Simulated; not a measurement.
# LuBr2Cd, PBE: a self-consistent calculation at fixed positions

Program: an electronic-structure code (development build), plane waves with its own PAW datasets. The cell is a known structure type with other elements put in, then strained and with its atoms displaced. It was generated, and needn't be a real material.

## Input

Lengths are in Å, energies in eV and positions fractional. Keys for the starting density, mixing and convergence are left out.

```yaml
crystal:
  lattice:
    - [2.157955, 3.633488, 0.01057]
    - [-2.152896, 3.630568, -0.058015]
    - [0.114206, -2.467635, 7.084389]
  atoms:
    - { symbol: Lu, position: [0.983178, 0.00685, 0.007003] }
    - { symbol: Br, position: [0.273119, 0.202616, 0.768982] }
    - { symbol: Br, position: [0.737256, 0.71542, 0.214204] }
    - { symbol: Cd, position: [0.466172, 0.521719, 0.493233] }
kpoints:
  mp_grid: { grid: [5, 5, 3], shift: [0.0, 0.0, 0.0] }
magnetization:
  spin_polarized: false
scf:
  occupations: { method: fermi_dirac }
  lower_state_search: "off"
hamiltonian:
  pseudopotentials: { kind: paw }
  xc: pbe
basis:
  ecutwfc: 420
```

## Result

- Free energy: -28555.5423 eV per cell, -7138.8856 eV per atom (its zero depends on the PAW datasets)
- Energy extrapolated to zero smearing: -28555.5065 eV per cell
- Valence electrons: 59
- k-points at the start of the run: 38
- Spin: not polarised

Electrons near each atom are the smooth valence density's integral over a sphere (radii in Å: Lu 1.40, Br 1.40, Cd 1.40). The spheres may overlap, only waves up to 11 Å⁻¹ are summed, and the values aren't ionic charges.

| Atom | Electrons |
|---|---|
| Lu 1 | 22.80 |
| Br 2 | 6.10 |
| Br 3 | 6.14 |
| Cd 4 | 18.72 |

Long-wave Fourier components of the smooth valence density, as its integral over the cell times exp(-iG·r), in electrons:

| h k l | d, Å | Re | Im |
|---|---|---|---|
| 0 0 1 | 7.065 | 6.43 | -1.69 |
| 1 0 0 | 3.667 | 3.15 | -1.16 |
| 0 1 0 | 3.627 | 4.17 | 1.25 |
| 1 1 -1 | 3.587 | 2.92 | 1.36 |
| 0 1 -1 | 3.534 | 26.3 | -4.08 |
| 0 0 2 | 3.533 | 26.6 | -1.10 |
| 1 0 -1 | 3.478 | 25.7 | 5.86 |
| 1 1 0 | 3.422 | 26.1 | 0.71 |
| 1 0 1 | 3.069 | 36.3 | 4.64 |
| 1 1 -2 | 3.014 | 36.0 | 3.11 |
| 0 1 1 | 2.987 | 35.8 | -1.03 |
| 0 1 -2 | 2.838 | 1.98 | 3.26 |
| 1 0 -2 | 2.763 | 2.25 | 1.72 |
| 1 1 1 | 2.740 | 2.55 | -1.54 |

This state isn't known to be the ground state.
